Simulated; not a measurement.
# O2GeCF6, revPBE: a self-consistent calculation at fixed positions

Program: an electronic-structure code (development build), plane waves with its own PAW datasets. The system is an isolated atom, molecule or cluster in a periodic box.

## Input

Lengths are in Å, energies in eV and positions fractional. Keys for the starting density, mixing and convergence are left out.

```yaml
crystal:
  lattice:
    - [12.38609, 0.0, 0.0]
    - [0.0, 12.285867, 0.0]
    - [0.0, 0.0, 13.309611]
  atoms:
    - { symbol: O, position: [0.367597276, 0.531979387, 0.612014855] }
    - { symbol: Ge, position: [0.510082216, 0.495991186, 0.598776041] }
    - { symbol: C, position: [0.551349734, 0.491552178, 0.454745215] }
    - { symbol: O, position: [0.572401257, 0.383039183, 0.428609617] }
    - { symbol: F, position: [0.363625771, 0.633407894, 0.607637548] }
    - { symbol: F, position: [0.534359877, 0.366592106, 0.654191712] }
    - { symbol: F, position: [0.592444816, 0.593311561, 0.661605306] }
    - { symbol: F, position: [0.636374229, 0.553753587, 0.44009193] }
    - { symbol: F, position: [0.46778974, 0.531989109, 0.402120223] }
    - { symbol: F, position: [0.599489189, 0.383980999, 0.338394694] }
kpoints:
  mp_grid: { grid: [1, 1, 1], shift: [0.0, 0.0, 0.0] }
magnetization:
  spin_polarized: false
scf:
  occupations: { method: methfessel_paxton, width: 0.0309 }
  lower_state_search: "off"
hamiltonian:
  pseudopotentials: { kind: paw }
  xc: revpbe
basis:
  ecutwfc: 420
```

## Result

- Free energy: -10535.9235 eV per cell, -1053.5923 eV per atom (its zero depends on the PAW datasets)
- Energy extrapolated to zero smearing: -10535.9235 eV per cell
- Valence electrons: 72
- k-points at the start of the run: 1
- Spin: not polarised

Electrons near each atom are the smooth valence density's integral over a sphere (radii in Å: O 0.95, Ge 1.40, C 1.06, F 0.96). The spheres may overlap, only waves up to 11 Å⁻¹ are summed, and the values aren't ionic charges.

| Atom | Electrons |
|---|---|
| O 1 | 6.07 |
| Ge 2 | 14.19 |
| C 3 | 5.52 |
| O 4 | 6.23 |
| F 5 | 7.03 |
| F 6 | 6.69 |
| F 7 | 6.69 |
| F 8 | 6.89 |
| F 9 | 6.86 |
| F 10 | 7.04 |

Long-wave Fourier components of the smooth valence density, as its integral over the cell times exp(-iG·r), in electrons:

| h k l | d, Å | Re | Im |
|---|---|---|---|
| 0 0 1 | 13.310 | -53.1 | 11.7 |
| 1 0 0 | 12.386 | -60.1 | 8.23 |
| 0 1 0 | 12.286 | -60.7 | -0.43 |
| 1 0 1 | 9.067 | 51.2 | -15.3 |
| 1 0 -1 | 9.067 | 37.3 | 4.58 |
| 0 1 1 | 9.028 | 38.8 | -10.2 |
| 0 1 -1 | 9.028 | 52.1 | 8.56 |
| 1 1 0 | 8.723 | 57.6 | -4.18 |
| 1 -1 0 | 8.723 | 44.3 | -9.36 |
| 1 1 1 | 7.295 | -44.0 | 11.2 |
| 1 1 -1 | 7.295 | -41.6 | -3.94 |
| 1 -1 1 | 7.295 | -43.0 | 14.1 |
| 1 -1 -1 | 7.295 | -23.8 | -2.82 |
| 0 0 2 | 6.655 | 11.4 | -13.2 |

This state isn't known to be the ground state.
